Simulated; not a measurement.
# MnSnAu, a composed functional: a self-consistent calculation at fixed positions

Program: an electronic-structure code (development build), plane waves with its own PAW datasets. The cell is a known structure type with other elements put in, then strained and with its atoms displaced. It was generated, and needn't be a real material.

## Input

Lengths are in Å, energies in eV and positions fractional. Keys for the starting density, mixing and convergence are left out.

```yaml
crystal:
  lattice:
    - [-0.011991, 3.198789, 3.22018]
    - [3.188192, 0.002246, 3.205943]
    - [3.182442, 3.178801, 0.007997]
  atoms:
    - { symbol: Mn, position: [0.058255, 0.996967, 0.058207] }
    - { symbol: Sn, position: [0.315844, 0.306581, 0.20873] }
    - { symbol: Au, position: [0.536839, 0.45796, 0.541888] }
kpoints:
  mp_grid: { grid: [5, 5, 5], shift: [0.0, 0.0, 0.5] }
magnetization:
  spin_polarized: false
scf:
  occupations: { method: gaussian, width: 0.1099 }
  lower_state_search: "off"
hamiltonian:
  pseudopotentials: { kind: paw }
  xc: { exchange: r2scan, correlation: pbesol }
basis:
  ecutwfc: 500
```

## Result

- Free energy: -23129.6244 eV per cell, -7709.8748 eV per atom (its zero depends on the PAW datasets)
- Energy extrapolated to zero smearing: -23129.6079 eV per cell
- Valence electrons: 48
- k-points at the start of the run: 63
- Spin: not polarised

Electrons near each atom are the smooth valence density's integral over a sphere (radii in Å: Mn 1.40, Sn 1.40, Au 1.40). The spheres may overlap, only waves up to 11 Å⁻¹ are summed, and the values aren't ionic charges.

| Atom | Electrons |
|---|---|
| Mn 1 | 14.16 |
| Sn 2 | 12.50 |
| Au 3 | 17.93 |

Long-wave Fourier components of the smooth valence density, as its integral over the cell times exp(-iG·r), in electrons:

| h k l | d, Å | Re | Im |
|---|---|---|---|
| 1 0 0 | 3.708 | -6.33 | -9.76 |
| 1 1 1 | 3.690 | 0.06 | 3.81 |
| 0 1 0 | 3.686 | -4.92 | -12.2 |
| 0 0 1 | 3.677 | 0.08 | -9.76 |
| 1 1 0 | 3.209 | 16.4 | 2.80 |
| 0 1 1 | 3.191 | 13.9 | -2.83 |
| 1 0 1 | 3.188 | 10.3 | -11.8 |
| 2 1 1 | 2.269 | 15.4 | -16.2 |
| 1 0 -1 | 2.265 | 21.9 | -3.52 |
| 1 -1 0 | 2.261 | 21.4 | -7.57 |
| 1 2 1 | 2.261 | 18.9 | -9.70 |
| 0 1 -1 | 2.254 | 20.1 | 3.99 |
| 1 1 2 | 2.249 | 17.3 | -13.0 |
| 2 1 0 | 1.939 | 3.61 | -1.66 |

This state isn't known to be the ground state.
